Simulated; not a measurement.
# Li4Se2O8, PBE: a self-consistent calculation at fixed positions

Program: an electronic-structure code (development build), plane waves with its own PAW datasets. The cell is a known structure type with other elements put in, at an estimated volume. It was generated, and needn't be a real material.

## Input

Lengths are in Å, energies in eV and positions fractional. Keys for the starting density, mixing and convergence are left out.

```yaml
crystal:
  lattice:
    - [2.718271, 4.033925, 0.0]
    - [2.718271, -4.033925, 0.0]
    - [0.0, 0.0, -6.13223]
  atoms:
    - { symbol: Li, position: [0.5, 0.5, 0.0] }
    - { symbol: Li, position: [0.5, 0.5, 0.5] }
    - { symbol: Li, position: [0.195, 0.805, 0.75] }
    - { symbol: Li, position: [0.805, 0.195, 0.25] }
    - { symbol: Se, position: [0.857, 0.143, 0.75] }
    - { symbol: Se, position: [0.143, 0.857, 0.25] }
    - { symbol: O, position: [0.246, 0.754, 0.4425] }
    - { symbol: O, position: [0.754, 0.246, 0.9425] }
    - { symbol: O, position: [0.754, 0.246, 0.5575] }
    - { symbol: O, position: [0.246, 0.754, 0.0575] }
    - { symbol: O, position: [0.7354, 0.8134, 0.75] }
    - { symbol: O, position: [0.2646, 0.1866, 0.25] }
    - { symbol: O, position: [0.8134, 0.7354, 0.25] }
    - { symbol: O, position: [0.1866, 0.2646, 0.75] }
kpoints:
  mp_grid: { grid: [4, 4, 3], shift: [0.0, 0.0, 0.5] }
magnetization:
  spin_polarized: false
scf:
  occupations: { method: fermi_dirac }
  lower_state_search: "off"
hamiltonian:
  pseudopotentials: { kind: paw }
  xc: pbe
basis:
  ecutwfc: 420
```

## Result

- Free energy: -16286.4656 eV per cell, -1163.3190 eV per atom (its zero depends on the PAW datasets)
- Energy extrapolated to zero smearing: -16286.4656 eV per cell
- Valence electrons: 92
- k-points at the start of the run: 14
- Spin: not polarised

Electrons near each atom are the smooth valence density's integral over a sphere (radii in Å: Li 1.40, Se 1.40, O 0.95). The spheres may overlap, only waves up to 11 Å⁻¹ are summed, and the values aren't ionic charges.

| Atom | Electrons |
|---|---|
| Li 1 | 3.13 |
| Li 2 | 3.13 |
| Li 3 | 3.25 |
| Li 4 | 3.25 |
| Se 5 | 22.09 |
| Se 6 | 22.09 |
| O 7 | 6.24 |
| O 8 | 6.24 |
| O 9 | 6.24 |
| O 10 | 6.24 |
| O 11 | 6.13 |
| O 12 | 6.13 |
| O 13 | 6.13 |
| O 14 | 6.13 |

Long-wave Fourier components of the smooth valence density, as its integral over the cell times exp(-iG·r), in electrons:

| h k l | d, Å | Re | Im |
|---|---|---|---|
| 0 1 0 | 4.508 | 16.6 | 0.00 |
| 1 0 0 | 4.508 | 16.6 | 0.00 |
| 1 -1 0 | 4.034 | -6.94 | 0.00 |
| 0 1 1 | 3.632 | 22.3 | 0.00 |
| 0 1 -1 | 3.632 | -22.3 | 0.00 |
| 1 0 1 | 3.632 | -22.3 | 0.00 |
| 1 0 -1 | 3.632 | 22.3 | 0.00 |
| 1 -1 1 | 3.370 | -28.8 | 0.00 |
| 1 -1 -1 | 3.370 | 28.8 | 0.00 |
| 0 0 2 | 3.066 | -25.6 | 0.00 |
| 1 1 0 | 2.718 | 27.5 | 0.00 |
| 0 1 2 | 2.535 | -18.5 | 0.00 |
| 0 1 -2 | 2.535 | -18.5 | 0.00 |
| 1 0 2 | 2.535 | -18.5 | 0.00 |

This state isn't known to be the ground state.
